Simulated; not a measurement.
# Pt6Zn2, PBE: a self-consistent calculation at fixed positions

Program: an electronic-structure code (development build), plane waves with its own PAW datasets. The cell is strained, with displaced atoms. It was generated, and needn't be a real material.

## Input

Lengths are in Å, energies in eV and positions fractional. Keys for the starting density, mixing and convergence are left out.

```yaml
crystal:
  lattice:
    - [7.924289, 0.102194, 0.080301]
    - [0.051097, 3.808714, -0.08382]
    - [0.04015, -0.08382, 3.826817]
  atoms:
    - { symbol: Pt, position: [0.987721, 0.502707, 0.511789] }
    - { symbol: Pt, position: [0.500512, 0.471808, 0.51569] }
    - { symbol: Pt, position: [0.257619, 0.999972, 0.478268] }
    - { symbol: Pt, position: [0.742492, 0.993224, 0.490867] }
    - { symbol: Pt, position: [0.244366, 0.486957, 0.999834] }
    - { symbol: Pt, position: [0.749616, 0.503197, 0.004126] }
    - { symbol: Zn, position: [0.994268, 0.002108, 0.00938] }
    - { symbol: Zn, position: [0.499415, 0.011068, 0.001814] }
kpoints:
  mp_grid: { grid: [3, 5, 5], shift: [0.5, 0.0, 0.0] }
magnetization:
  spin_polarized: false
scf:
  occupations: { method: fermi_dirac }
  lower_state_search: "off"
hamiltonian:
  pseudopotentials: { kind: paw }
  xc: pbe
basis:
  ecutwfc: 420
```

## Result

- Free energy: -81778.0860 eV per cell, -10222.2608 eV per atom (its zero depends on the PAW datasets)
- Energy extrapolated to zero smearing: -81777.9700 eV per cell
- Valence electrons: 132
- k-points at the start of the run: 38
- Spin: not polarised

Electrons near each atom are the smooth valence density's integral over a sphere (radii in Å: Pt 1.40, Zn 1.40). The spheres may overlap, only waves up to 11 Å⁻¹ are summed, and the values aren't ionic charges.

| Atom | Electrons |
|---|---|
| Pt 1 | 17.14 |
| Pt 2 | 17.20 |
| Pt 3 | 17.14 |
| Pt 4 | 17.23 |
| Pt 5 | 17.13 |
| Pt 6 | 17.21 |
| Zn 7 | 11.54 |
| Zn 8 | 11.63 |

Long-wave Fourier components of the smooth valence density, as its integral over the cell times exp(-iG·r), in electrons:

| h k l | d, Å | Re | Im |
|---|---|---|---|
| 1 0 0 | 7.921 | -1.09 | 1.70 |
| 2 0 0 | 3.960 | -7.45 | 1.74 |
| 0 0 1 | 3.823 | -6.91 | -1.27 |
| 0 1 0 | 3.805 | -6.87 | -3.11 |
| 1 0 1 | 3.473 | 0.86 | -1.40 |
| 1 1 0 | 3.466 | -3.48 | 2.08 |
| 1 0 -1 | 3.415 | 2.21 | -0.16 |
| 1 -1 0 | 3.394 | 0.06 | -3.51 |
| 2 1 0 | 2.782 | -3.77 | -2.16 |
| 2 0 1 | 2.781 | -4.01 | 1.75 |
| 0 1 -1 | 2.759 | -4.22 | 3.83 |
| 2 0 -1 | 2.722 | -3.77 | -4.84 |
| 2 -1 0 | 2.708 | -3.39 | 1.98 |
| 3 0 0 | 2.640 | 1.47 | 2.99 |

This state isn't known to be the ground state.
